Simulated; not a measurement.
# Al2Rb2O4, r2SCAN: a self-consistent calculation at fixed positions

Program: an electronic-structure code (development build), plane waves with its own PAW datasets. The cell is a known structure type with other elements put in, at an estimated volume, with no exact symmetry. It was generated, and needn't be a real material.

## Input

Lengths are in Å, energies in eV and positions fractional. Keys for the starting density, mixing and convergence are left out.

```yaml
crystal:
  lattice:
    - [0.03687662, 3.98803694, 3.99498716]
    - [4.13147339, -0.00593444, 4.03779822]
    - [4.14566857, 4.04504319, -0.02012963]
  atoms:
    - { symbol: Al, position: [0.125892, 0.125878, 0.118644] }
    - { symbol: Al, position: [0.866387, 0.88348, 0.865671] }
    - { symbol: Rb, position: [0.376656, 0.378475, 0.359584] }
    - { symbol: Rb, position: [0.626083, 0.607538, 0.636178] }
    - { symbol: O, position: [0.001216, 0.992678, 0.014135] }
    - { symbol: O, position: [0.503289, 0.996566, 0.013195] }
    - { symbol: O, position: [0.01137, 0.991586, 0.484429] }
    - { symbol: O, position: [0.00433, 0.507496, 0.981421] }
kpoints:
  mp_grid: { grid: [4, 4, 4], shift: [0.0, 0.5, 0.5] }
magnetization:
  spin_polarized: false
scf:
  occupations: { method: cold, width: 0.1725 }
  lower_state_search: "off"
hamiltonian:
  pseudopotentials: { kind: paw }
  xc: r2scan
basis:
  ecutwfc: 500
```

## Result

- Free energy: -9922.5404 eV per cell, -1240.3175 eV per atom (its zero depends on the PAW datasets)
- Energy extrapolated to zero smearing: -9922.5404 eV per cell
- Valence electrons: 48
- k-points at the start of the run: 32
- Spin: not polarised

Electrons near each atom are the smooth valence density's integral over a sphere (radii in Å: Al 1.40, Rb 1.40, O 0.95). The spheres may overlap, only waves up to 11 Å⁻¹ are summed, and the values aren't ionic charges.

| Atom | Electrons |
|---|---|
| Al 1 | 4.69 |
| Al 2 | 4.30 |
| Rb 3 | 7.46 |
| Rb 4 | 7.46 |
| O 5 | 5.83 |
| O 6 | 5.87 |
| O 7 | 5.83 |
| O 8 | 5.82 |

Long-wave Fourier components of the smooth valence density, as the integral over the cell of the density times exp(-iG·r), in electrons:

| h k l | d, Å | Re | Im |
|---|---|---|---|
| 0 0 1 | 4.717 | 5.01 | -0.89 |
| 0 1 0 | 4.696 | 3.77 | 0.47 |
| 1 1 1 | 4.685 | -4.15 | -0.16 |
| 1 0 0 | 4.629 | 4.22 | -0.37 |
| 0 1 1 | 4.120 | -0.11 | -1.78 |
| 1 1 0 | 4.026 | 0.75 | 0.53 |
| 1 0 1 | 4.019 | -1.00 | 0.37 |
| 1 1 2 | 2.895 | -8.50 | -0.37 |
| 1 2 1 | 2.888 | -8.45 | -1.12 |
| 1 0 -1 | 2.871 | 8.40 | 0.03 |
| 0 1 -1 | 2.867 | 8.35 | 2.21 |
| 1 -1 0 | 2.859 | 8.30 | -1.06 |
| 2 1 1 | 2.822 | -8.20 | -1.20 |
| 1 2 2 | 2.482 | 11.9 | 1.94 |

This state isn't known to be the ground state.
